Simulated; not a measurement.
# Ca2Si2Sb2, a composed functional: a self-consistent calculation at fixed positions

Program: an electronic-structure code (development build), plane waves with its own PAW datasets. The cell is a known structure type with other elements put in, at an estimated volume. It was generated, and needn't be a real material.

## Input

Lengths are in Å, energies in eV and positions fractional. Keys for the starting density, mixing and convergence are left out.

```yaml
crystal:
  lattice:
    - [3.840681, 0.0, 0.0]
    - [0.0, 3.840681, 0.0]
    - [0.0, 0.0, 8.520935]
  atoms:
    - { symbol: Ca, position: [0.25, 0.25, 0.24875] }
    - { symbol: Ca, position: [0.75, 0.75, 0.75125] }
    - { symbol: Si, position: [0.75, 0.25, 0.0] }
    - { symbol: Si, position: [0.25, 0.75, 0.0] }
    - { symbol: Sb, position: [0.25, 0.25, 0.61556] }
    - { symbol: Sb, position: [0.75, 0.75, 0.38444] }
kpoints:
  mp_grid: { grid: [3, 3, 1], shift: [0, 0, 0] }
magnetization:
  spin_polarized: false
scf:
  occupations: { method: gaussian, width: 0.1017 }
hamiltonian:
  pseudopotentials: { kind: paw }
  xc:
    exchange: pbe
    correlation: pbe
    exx: [{ coeff: 0.248, omega: 1.129 }, { coeff: 0.128 }]
basis:
  ecutwfc: 420
```

## Result

The hybrid ran on the mesh above. Its free energy and density were then corrected to a 5×5×2 mesh, by adding the change that a PBE run showed between the two meshes.

- Free energy: -17882.8987 eV per cell, -2980.4831 eV per atom (its zero depends on the PAW datasets)
- Valence electrons: 58
- k-points at the start of the run: 3
- Spin: not polarised

Electrons near each atom are the smooth valence density's integral over a sphere (radii in Å: Ca 1.40, Si 1.40, Sb 1.40). The spheres may overlap, only waves up to 11 Å⁻¹ are summed, and the values aren't ionic charges.

| Atom | Electrons |
|---|---|
| Ca 1 | 8.77 |
| Ca 2 | 8.77 |
| Si 3 | 3.21 |
| Si 4 | 3.21 |
| Sb 5 | 13.15 |
| Sb 6 | 13.15 |

Long-wave Fourier components of the smooth valence density, as its integral over the cell times exp(-iG·r), in electrons:

| h k l | d, Å | Re | Im |
|---|---|---|---|
| 0 0 1 | 8.521 | -13.7 | 0.00 |
| 0 0 2 | 4.261 | -7.52 | 0.00 |
| 0 1 1 | 3.501 | 0.56 | 0.00 |
| 0 1 -1 | 3.501 | -0.56 | 0.00 |
| 1 0 1 | 3.501 | 0.56 | 0.00 |
| 1 0 -1 | 3.501 | -0.56 | 0.00 |
| 0 1 2 | 2.853 | -17.0 | 0.00 |
| 0 1 -2 | 2.853 | 17.0 | 0.00 |
| 1 0 2 | 2.853 | -17.0 | 0.00 |
| 1 0 -2 | 2.853 | 17.0 | 0.00 |
| 0 0 3 | 2.840 | 11.1 | 0.00 |
| 1 1 0 | 2.716 | -25.0 | 0.00 |
| 1 -1 0 | 2.716 | 25.0 | 0.00 |
| 1 1 1 | 2.587 | 12.6 | 0.00 |

This state isn't known to be the ground state.
